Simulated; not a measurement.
# N2Nb2Cr2, r2SCANh: a self-consistent calculation at fixed positions

Program: an electronic-structure code (development build), plane waves with its own PAW datasets. The cell is strained, with displaced atoms. It was generated, and needn't be a real material.

## Input

Lengths are in Å, energies in eV and positions fractional. Keys for the starting density, mixing and convergence are left out.

```yaml
crystal:
  lattice:
    - [3.098899, 0.005134, 0.048219]
    - [0.005134, 3.232182, -0.027455]
    - [0.117349, -0.066817, 7.398825]
  atoms:
    - { symbol: "N", position: [0.996692, 0.540981, 0.345683], spin: 0.0 }
    - { symbol: "N", position: [0.458122, 0.988059, 0.616917], spin: 0.0 }
    - { symbol: Nb, position: [0.94325, 0.529471, 0.697967], spin: 1.0 }
    - { symbol: Nb, position: [0.554854, 0.078205, 0.349937], spin: -1.0 }
    - { symbol: Cr, position: [0.09201, 0.513155, 0.106868], spin: 3.0 }
    - { symbol: Cr, position: [0.46274, 0.986516, 0.945622], spin: -3.0 }
kpoints:
  mp_grid: { grid: [6, 6, 3], shift: [0, 0, 0] }
magnetization:
  spin_polarized: true
scf:
  occupations: { method: gaussian, width: 0.1543 }
hamiltonian:
  pseudopotentials: { kind: paw }
  xc: r2scanh
basis:
  ecutwfc: 500
```

## Result

- Free energy: -16661.7767 eV per cell, -2776.9628 eV per atom (its zero depends on the PAW datasets)
- Energy extrapolated to zero smearing: -16661.7698 eV per cell
- Valence electrons: 64
- k-points at the start of the run: 56
- Spin: collinear
- Total spin moment of the cell: about 0.4 μB

Electrons near each atom are the smooth valence density's integral over a sphere (radii in Å: N 1.02, Nb 1.40, Cr 1.40). The spheres may overlap, only waves up to 11 Å⁻¹ are summed, and the values aren't ionic charges. The spin moments are the program's own, from other spheres that don't overlap.

| Atom | Electrons | Spin moment, μB |
|---|---|---|
| N 1 | 5.17 | 0.00 |
| N 2 | 4.99 | 0.00 |
| Nb 3 | 11.30 | 0.42 |
| Nb 4 | 11.69 | -0.12 |
| Cr 5 | 14.20 | 2.00 |
| Cr 6 | 13.59 | -2.49 |

Long-wave Fourier components of the smooth valence density, as the integral over the cell of the density times exp(-iG·r), in electrons:

| h k l | d, Å | Re | Im |
|---|---|---|---|
| 0 0 1 | 7.395 | 5.91 | -2.87 |
| 0 0 2 | 3.698 | 0.61 | -1.05 |
| 0 1 0 | 3.232 | -0.66 | 0.76 |
| 1 0 0 | 3.098 | -1.20 | -3.54 |
| 0 1 -1 | 2.981 | 2.43 | -0.73 |
| 0 1 1 | 2.942 | -3.53 | 4.99 |
| 1 0 1 | 2.890 | -2.41 | -9.30 |
| 1 0 -1 | 2.826 | 1.86 | -5.23 |
| 0 0 3 | 2.465 | 14.4 | -3.27 |
| 0 1 -2 | 2.455 | 5.69 | -14.5 |
| 0 1 2 | 2.412 | 10.8 | 15.1 |
| 1 0 2 | 2.412 | -12.6 | -18.0 |
| 1 0 -2 | 2.339 | -3.50 | 8.70 |
| 1 1 0 | 2.240 | -25.1 | 4.60 |

This state isn't known to be the ground state. A hybrid can settle in a wrong state on a partly filled d or f shell, so these values are doubtful.
